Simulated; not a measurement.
# Ba2Zn2S2O2, PBE: a self-consistent calculation at fixed positions

Program: an electronic-structure code (development build), plane waves with its own PAW datasets. The cell is strained, with displaced atoms. It was generated, and needn't be a real material.

## Input

Lengths are in Å, energies in eV and positions fractional. Keys for the starting density, mixing and convergence are left out.

```yaml
crystal:
  lattice:
    - [3.894563, 0.036269, -0.047265]
    - [1.888446, -6.260531, 0.116788]
    - [0.072981, 0.133657, -6.00154]
  atoms:
    - { symbol: Ba, position: [0.407533, 0.215538, 0.762271] }
    - { symbol: Ba, position: [0.60191, 0.787532, 0.261545] }
    - { symbol: Zn, position: [0.105173, 0.813984, 0.754322] }
    - { symbol: Zn, position: [0.881781, 0.206245, 0.247214] }
    - { symbol: S, position: [0.690779, 0.603002, 0.750174] }
    - { symbol: S, position: [0.310074, 0.394697, 0.253757] }
    - { symbol: O, position: [0.003232, 0.986672, 0.006668] }
    - { symbol: O, position: [0.982273, 0.995899, 0.507301] }
kpoints:
  mp_grid: { grid: [5, 3, 3], shift: [0.5, 0.0, 0.0] }
magnetization:
  spin_polarized: false
scf:
  occupations: { method: cold, width: 0.1442 }
  lower_state_search: "off"
hamiltonian:
  pseudopotentials: { kind: paw }
  xc: pbe
basis:
  ecutwfc: 420
```

## Result

- Free energy: -21485.0734 eV per cell, -2685.6342 eV per atom (its zero depends on the PAW datasets)
- Energy extrapolated to zero smearing: -21485.0734 eV per cell
- Valence electrons: 68
- k-points at the start of the run: 23
- Spin: not polarised

Electrons near each atom are the smooth valence density's integral over a sphere (radii in Å: Ba 1.40, Zn 1.40, S 1.32, O 0.95). The spheres may overlap, only waves up to 11 Å⁻¹ are summed, and the values aren't ionic charges.

| Atom | Electrons |
|---|---|
| Ba 1 | 7.42 |
| Ba 2 | 7.42 |
| Zn 3 | 12.06 |
| Zn 4 | 11.72 |
| S 5 | 5.44 |
| S 6 | 5.48 |
| O 7 | 5.72 |
| O 8 | 5.67 |

Long-wave Fourier components of the smooth valence density, as the integral over the cell of the density times exp(-iG·r), in electrons:

| h k l | d, Å | Re | Im |
|---|---|---|---|
| 0 1 0 | 6.273 | 13.9 | 0.12 |
| 0 0 1 | 5.996 | 0.39 | 0.04 |
| 0 1 -1 | 4.434 | 12.7 | -1.43 |
| 0 1 1 | 4.242 | -12.3 | 0.66 |
| 1 0 0 | 3.737 | 13.7 | 1.30 |
| 1 1 0 | 3.700 | 17.0 | 0.92 |
| 1 0 1 | 3.224 | 10.3 | -0.57 |
| 1 1 1 | 3.162 | -7.73 | 0.44 |
| 0 2 0 | 3.137 | -9.23 | 2.87 |
| 1 1 -1 | 3.135 | 8.47 | -0.44 |
| 1 0 -1 | 3.122 | -9.58 | -1.28 |
| 0 0 2 | 2.998 | -19.7 | 0.49 |
| 1 -1 0 | 2.875 | 9.70 | -0.79 |
| 0 2 -1 | 2.831 | 2.30 | -1.03 |

This state isn't known to be the ground state.
